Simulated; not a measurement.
# BiF, LDA: a self-consistent calculation at fixed positions

Program: an electronic-structure code (development build), plane waves with its own PAW datasets. The system is an isolated atom, molecule or cluster in a periodic box.

## Input

Lengths are in Å, energies in eV and positions fractional. Keys for the starting density, mixing and convergence are left out.

```yaml
crystal:
  lattice:
    - [11.014305, 0.0, 0.0]
    - [0.0, 11.014305, 0.0]
    - [0.0, 0.0, 11.014305]
  atoms:
    - { symbol: Bi, position: [0.5, 0.5, 0.400376055], spin: 2.0 }
    - { symbol: F, position: [0.5, 0.5, 0.599623945] }
kpoints:
  mp_grid: { grid: [1, 1, 1], shift: [0.0, 0.0, 0.0] }
magnetization:
  spin_polarized: true
scf:
  occupations: { method: fermi_dirac }
hamiltonian:
  pseudopotentials: { kind: paw }
  xc: lda
basis:
  ecutwfc: 420
```

## Result

- Free energy: -12876.3672 eV per cell, -6438.1836 eV per atom (its zero depends on the PAW datasets)
- Energy extrapolated to zero smearing: -12876.3631 eV per cell
- Valence electrons: 22
- k-points at the start of the run: 1
- Spin: collinear
- Total spin moment of the cell: about 2.0 μB

Electrons near each atom are the smooth valence density's integral over a sphere (radii in Å: Bi 1.40, F 0.96). The spheres may overlap, only waves up to 11 Å⁻¹ are summed, and the values aren't ionic charges. The spin moments are the program's own, from other spheres that don't overlap.

| Atom | Electrons | Spin moment, μB |
|---|---|---|
| Bi 1 | 12.65 | 0.24 |
| F 2 | 6.58 | 0.07 |

Long-wave Fourier components of the smooth valence density, as its integral over the cell times exp(-iG·r), in electrons:

| h k l | d, Å | Re | Im |
|---|---|---|---|
| 0 0 1 | 11.014 | -17.1 | -3.93 |
| 0 1 0 | 11.014 | -21.0 | 0.00 |
| 1 0 0 | 11.014 | -21.0 | 0.00 |
| 0 1 1 | 7.788 | 16.3 | 3.59 |
| 0 1 -1 | 7.788 | 16.3 | -3.59 |
| 1 0 1 | 7.788 | 16.3 | 3.59 |
| 1 0 -1 | 7.788 | 16.3 | -3.59 |
| 1 1 0 | 7.788 | 20.1 | 0.00 |
| 1 -1 0 | 7.788 | 20.1 | 0.00 |
| 1 1 1 | 6.359 | -15.7 | -3.29 |
| 1 1 -1 | 6.359 | -15.7 | 3.29 |
| 1 -1 1 | 6.359 | -15.7 | -3.29 |
| 1 -1 -1 | 6.359 | -15.7 | 3.29 |
| 0 0 2 | 5.507 | 5.76 | 5.04 |

This state isn't known to be the ground state.
